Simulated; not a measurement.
# As4Tl6, PBE: a self-consistent calculation at fixed positions

Program: an electronic-structure code (development build), plane waves with its own PAW datasets. The cell is a known structure type with other elements put in, then strained and with its atoms displaced. It was generated, and needn't be a real material.

## Input

Lengths are in Å, energies in eV and positions fractional. Keys for the starting density, mixing and convergence are left out.

```yaml
crystal:
  lattice:
    - [0.004358, 3.720037, -0.005206]
    - [7.091957, -1.852238, 0.19812]
    - [0.594361, 0.013716, -9.0699]
  atoms:
    - { symbol: As, position: [0.606309, 0.229327, 0.548504] }
    - { symbol: As, position: [0.39037, 0.777423, 0.434958] }
    - { symbol: As, position: [0.192543, 0.40893, 0.863022] }
    - { symbol: As, position: [0.808928, 0.609897, 0.139526] }
    - { symbol: Tl, position: [0.01764, 0.064462, 0.705295] }
    - { symbol: Tl, position: [0.968737, 0.933392, 0.290951] }
    - { symbol: Tl, position: [0.795807, 0.554135, 0.654606] }
    - { symbol: Tl, position: [0.231063, 0.447382, 0.343329] }
    - { symbol: Tl, position: [0.351474, 0.744165, 0.972453] }
    - { symbol: Tl, position: [0.626524, 0.236696, 0.048437] }
kpoints:
  mp_grid: { grid: [5, 3, 2], shift: [0.5, 0.5, 0.0] }
magnetization:
  spin_polarized: false
scf:
  occupations: { method: fermi_dirac }
  lower_state_search: "off"
hamiltonian:
  pseudopotentials: { kind: paw }
  xc: pbe
basis:
  ecutwfc: 420
```

## Result

- Free energy: -88083.7140 eV per cell, -8808.3714 eV per atom (its zero depends on the PAW datasets)
- Energy extrapolated to zero smearing: -88083.6278 eV per cell
- Valence electrons: 138
- k-points at the start of the run: 16
- Spin: not polarised

Electrons near each atom are the smooth valence density's integral over a sphere (radii in Å: As 1.40, Tl 1.40). The spheres may overlap, only waves up to 11 Å⁻¹ are summed, and the values aren't ionic charges.

| Atom | Electrons |
|---|---|
| As 1 | 14.14 |
| As 2 | 14.22 |
| As 3 | 14.12 |
| As 4 | 14.24 |
| Tl 5 | 11.37 |
| Tl 6 | 11.47 |
| Tl 7 | 11.39 |
| Tl 8 | 11.40 |
| Tl 9 | 11.47 |
| Tl 10 | 11.32 |

Long-wave Fourier components of the smooth valence density, as its integral over the cell times exp(-iG·r), in electrons:

| h k l | d, Å | Re | Im |
|---|---|---|---|
| 0 0 1 | 9.083 | -4.79 | -3.21 |
| 0 1 0 | 7.092 | -18.1 | 1.51 |
| 0 1 1 | 5.695 | 7.37 | 0.38 |
| 0 1 -1 | 5.490 | -29.1 | 2.82 |
| 0 0 2 | 4.541 | 7.68 | -0.70 |
| 0 1 2 | 3.892 | -9.11 | -2.14 |
| 0 1 -2 | 3.760 | 5.96 | -0.03 |
| 1 0 0 | 3.600 | -0.58 | -0.54 |
| 1 -1 0 | 3.596 | -5.35 | 0.08 |
| 0 2 0 | 3.546 | -6.92 | -1.78 |
| 1 0 1 | 3.361 | 8.31 | 1.42 |
| 1 -1 -1 | 3.352 | 6.03 | 1.50 |
| 0 2 1 | 3.346 | 4.32 | 1.03 |
| 1 -1 1 | 3.336 | -2.40 | 0.68 |

This state isn't known to be the ground state.
